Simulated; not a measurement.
# Na2V2F4O4, BLYP: a self-consistent calculation at fixed positions

Program: an electronic-structure code (development build), plane waves with its own PAW datasets. The cell matches entry 1000373 of the Crystallography Open Database, at 1.009 times its volume per atom.

## Input

Lengths are in Å, energies in eV and positions fractional. Keys for the starting density, mixing and convergence are left out.

```yaml
crystal:
  lattice:
    - [6.41787999, 0.0, 0.0]
    - [0.0, 3.60059215, 0.0]
    - [-2.51107704, 0.0, 6.79198051]
  atoms:
    - { symbol: Na, position: [0.6349, 0.7429, 0.2086] }
    - { symbol: Na, position: [0.3651, 0.2429, 0.7914] }
    - { symbol: V, position: [0.1387, 0.25, 0.2157] }
    - { symbol: V, position: [0.8613, 0.75, 0.7843] }
    - { symbol: F, position: [0.6214, 0.7366, 0.8816] }
    - { symbol: F, position: [0.3786, 0.2366, 0.1184] }
    - { symbol: F, position: [0.1391, 0.7272, 0.7577] }
    - { symbol: F, position: [0.8609, 0.2272, 0.2423] }
    - { symbol: O, position: [0.9052, 0.2321, 0.8573] }
    - { symbol: O, position: [0.0948, 0.7321, 0.1427] }
    - { symbol: O, position: [0.7135, 0.7521, 0.5572] }
    - { symbol: O, position: [0.2865, 0.2521, 0.4428] }
kpoints:
  mp_grid: { grid: [3, 5, 3], shift: [0.0, 0.0, 0.0] }
magnetization:
  spin_polarized: false
scf:
  occupations: { method: fermi_dirac, width: 0.0294 }
  lower_state_search: "off"
hamiltonian:
  pseudopotentials: { kind: paw }
  xc: blyp
basis:
  ecutwfc: 420
```

## Result

- Free energy: -14348.9221 eV per cell, -1195.7435 eV per atom (its zero depends on the PAW datasets)
- Energy extrapolated to zero smearing: -14348.9221 eV per cell
- Valence electrons: 96
- k-points at the start of the run: 15
- Spin: not polarised

Electrons near each atom are the smooth valence density's integral over a sphere (radii in Å: Na 1.40, V 1.40, F 0.96, O 0.95). The spheres may overlap, only waves up to 11 Å⁻¹ are summed, and the values aren't ionic charges.

| Atom | Electrons |
|---|---|
| Na 1 | 8.37 |
| Na 2 | 8.37 |
| V 3 | 14.25 |
| V 4 | 14.25 |
| F 5 | 6.73 |
| F 6 | 6.73 |
| F 7 | 6.73 |
| F 8 | 6.73 |
| O 9 | 5.71 |
| O 10 | 5.71 |
| O 11 | 5.70 |
| O 12 | 5.70 |

Long-wave Fourier components of the smooth valence density, as its integral over the cell times exp(-iG·r), in electrons:

| h k l | d, Å | Re | Im |
|---|---|---|---|
| 0 0 1 | 6.792 | 16.1 | 0.00 |
| 1 0 0 | 6.020 | 9.36 | 0.00 |
| 1 0 -1 | 5.563 | 11.3 | 0.00 |
| 1 0 1 | 3.885 | -6.47 | 0.00 |
| 1 0 -2 | 3.527 | -7.31 | 0.00 |
| 0 0 2 | 3.396 | -33.6 | 0.00 |
| 2 0 -1 | 3.192 | 25.0 | 0.00 |
| 0 1 1 | 3.181 | -18.1 | -0.78 |
| 0 1 -1 | 3.181 | 18.1 | 0.78 |
| 1 1 0 | 3.090 | -25.7 | 0.85 |
| 1 -1 0 | 3.090 | 25.7 | 0.85 |
| 1 1 -1 | 3.023 | 14.7 | -0.01 |
| 1 -1 -1 | 3.023 | -14.7 | -0.01 |
| 2 0 0 | 3.010 | -10.7 | 0.00 |

This state isn't known to be the ground state.
